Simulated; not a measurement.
# Ca2Sn6Y4Ga4, r2SCAN: a self-consistent calculation at fixed positions

Program: an electronic-structure code (development build), plane waves with its own PAW datasets. The cell is a stack of two films. It was generated, and needn't be a real material.

## Input

Lengths are in Å, energies in eV and positions fractional. Keys for the starting density, mixing and convergence are left out.

```yaml
crystal:
  lattice:
    - [4.331409, 0.006873, 0.063129]
    - [0.007052, 4.52116, 0.070772]
    - [0.297854, 0.32545, 20.265073]
  atoms:
    - { symbol: Ca, position: [0.216825, 0.990302, 0.072711] }
    - { symbol: Ca, position: [0.264336, 0.954867, 0.334188] }
    - { symbol: Sn, position: [0.270136, 0.44252, 0.181202] }
    - { symbol: Sn, position: [0.204665, 0.44946, 0.453027] }
    - { symbol: Sn, position: [0.733944, 0.037333, 0.187377] }
    - { symbol: Sn, position: [0.642695, 0.997078, 0.440978] }
    - { symbol: Sn, position: [0.799504, 0.460039, 0.063177] }
    - { symbol: Sn, position: [0.768094, 0.439756, 0.330676] }
    - { symbol: "Y", position: [0.050822, 0.423682, 0.701904] }
    - { symbol: "Y", position: [0.073902, 0.838895, 0.920823] }
    - { symbol: "Y", position: [0.596379, 0.834418, 0.587458] }
    - { symbol: "Y", position: [0.512703, 0.383202, 0.832766] }
    - { symbol: Ga, position: [0.0457, 0.31094, 0.561923] }
    - { symbol: Ga, position: [0.990561, 0.795364, 0.795652] }
    - { symbol: Ga, position: [0.507639, 0.861443, 0.70463] }
    - { symbol: Ga, position: [0.510123, 0.429336, 0.958599] }
kpoints:
  mp_grid: { grid: [4, 4, 1], shift: [0.0, 0.5, 0.0] }
magnetization:
  spin_polarized: false
scf:
  occupations: { method: fermi_dirac }
  lower_state_search: "off"
hamiltonian:
  pseudopotentials: { kind: paw }
  xc: r2scan
basis:
  ecutwfc: 500
```

## Result

- Free energy: -70476.2499 eV per cell, -4404.7656 eV per atom (its zero depends on the PAW datasets)
- Energy extrapolated to zero smearing: -70476.0864 eV per cell
- Valence electrons: 200
- k-points at the start of the run: 8
- Spin: not polarised

Electrons near each atom are the smooth valence density's integral over a sphere (radii in Å: Ca 1.40, Sn 1.40, Y 1.40, Ga 1.40). The spheres may overlap, only waves up to 11 Å⁻¹ are summed, and the values aren't ionic charges.

| Atom | Electrons |
|---|---|
| Ca 1 | 8.62 |
| Ca 2 | 8.57 |
| Sn 3 | 12.28 |
| Sn 4 | 12.40 |
| Sn 5 | 12.29 |
| Sn 6 | 12.39 |
| Sn 7 | 12.43 |
| Sn 8 | 12.26 |
| Y 9 | 8.93 |
| Y 10 | 8.93 |
| Y 11 | 8.93 |
| Y 12 | 8.94 |
| Ga 13 | 12.20 |
| Ga 14 | 12.30 |
| Ga 15 | 12.24 |
| Ga 16 | 12.29 |

Long-wave Fourier components of the smooth valence density, as its integral over the cell times exp(-iG·r), in electrons:

| h k l | d, Å | Re | Im |
|---|---|---|---|
| 0 0 1 | 20.251 | -2.12 | -1.17 |
| 0 0 2 | 10.126 | 1.57 | -0.68 |
| 0 0 3 | 6.750 | -6.05 | -15.7 |
| 0 0 4 | 5.063 | -1.79 | 8.26 |
| 0 1 0 | 4.519 | -13.4 | -5.07 |
| 0 1 1 | 4.441 | -30.4 | 3.52 |
| 0 1 -1 | 4.381 | 11.1 | 3.13 |
| 1 0 0 | 4.330 | -0.93 | 2.42 |
| 1 0 1 | 4.260 | 2.45 | 3.90 |
| 1 0 -1 | 4.209 | -7.15 | -1.49 |
| 0 1 2 | 4.176 | -16.1 | -18.3 |
| 0 1 -2 | 4.079 | -4.20 | -10.2 |
| 0 0 5 | 4.050 | 5.97 | 13.7 |
| 1 0 2 | 4.024 | -0.63 | -7.26 |

This state isn't known to be the ground state.
